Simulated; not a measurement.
# VN, a composed functional: a self-consistent calculation at fixed positions

Program: an electronic-structure code (development build), plane waves with its own PAW datasets. The cell is strained, with displaced atoms. It was generated, and needn't be a real material.

## Input

Lengths are in Å, energies in eV and positions fractional. Keys for the starting density, mixing and convergence are left out.

```yaml
crystal:
  lattice:
    - [0.048707, 2.083571, 2.08932]
    - [2.081209, 0.040809, 2.097218]
    - [2.076822, 2.087082, 0.045196]
  atoms:
    - { symbol: V, position: [0.514575, 0.475297, 0.461965], spin: 2.0 }
    - { symbol: "N", position: [0.960796, 0.020464, 0.992745] }
kpoints:
  mp_grid: { grid: [7, 7, 7], shift: [0, 0, 0] }
magnetization:
  spin_polarized: true
scf:
  occupations: { method: fermi_dirac }
hamiltonian:
  pseudopotentials: { kind: paw }
  xc:
    exchange: hjs_pbesol
    correlation: pbesol
    exx: { coeff: 0.196, omega: 0.266 }
basis:
  ecutwfc: 420
```

## Result

- Free energy: -3272.1606 eV per cell, -1636.0803 eV per atom (its zero depends on the PAW datasets)
- Energy extrapolated to zero smearing: -3272.1425 eV per cell
- Valence electrons: 18
- k-points at the start of the run: 172
- Spin: collinear
- Total spin moment of the cell: about 1.2 μB

Electrons near each atom are the smooth valence density's integral over a sphere (radii in Å: V 1.40, N 1.02). The spheres may overlap, only waves up to 11 Å⁻¹ are summed, and the values aren't ionic charges. The spin moments are the program's own, from other spheres that don't overlap.

| Atom | Electrons | Spin moment, μB |
|---|---|---|
| V 1 | 13.13 | 0.90 |
| N 2 | 5.12 | -0.02 |

Long-wave Fourier components of the smooth valence density, as its integral over the cell times exp(-iG·r), in electrons:

| h k l | d, Å | Re | Im |
|---|---|---|---|
| 1 1 1 | 2.434 | -3.93 | -1.65 |
| 0 1 0 | 2.371 | -4.08 | -1.43 |
| 0 0 1 | 2.365 | -3.91 | -1.50 |
| 1 0 0 | 2.359 | -4.15 | 1.30 |
| 1 1 0 | 2.070 | 8.09 | 0.64 |
| 1 0 1 | 2.064 | 7.93 | 1.50 |
| 0 1 1 | 2.054 | 7.56 | 2.06 |
| 1 2 1 | 1.477 | 4.29 | 1.63 |
| 2 1 1 | 1.475 | 4.43 | 1.16 |
| 1 1 2 | 1.472 | 4.02 | 2.02 |
| 0 1 -1 | 1.449 | 4.38 | -0.46 |
| 1 -1 0 | 1.441 | 4.16 | -0.47 |
| 1 0 -1 | 1.440 | 4.06 | -0.88 |
| 2 2 1 | 1.264 | -1.91 | -0.79 |

This state isn't known to be the ground state.
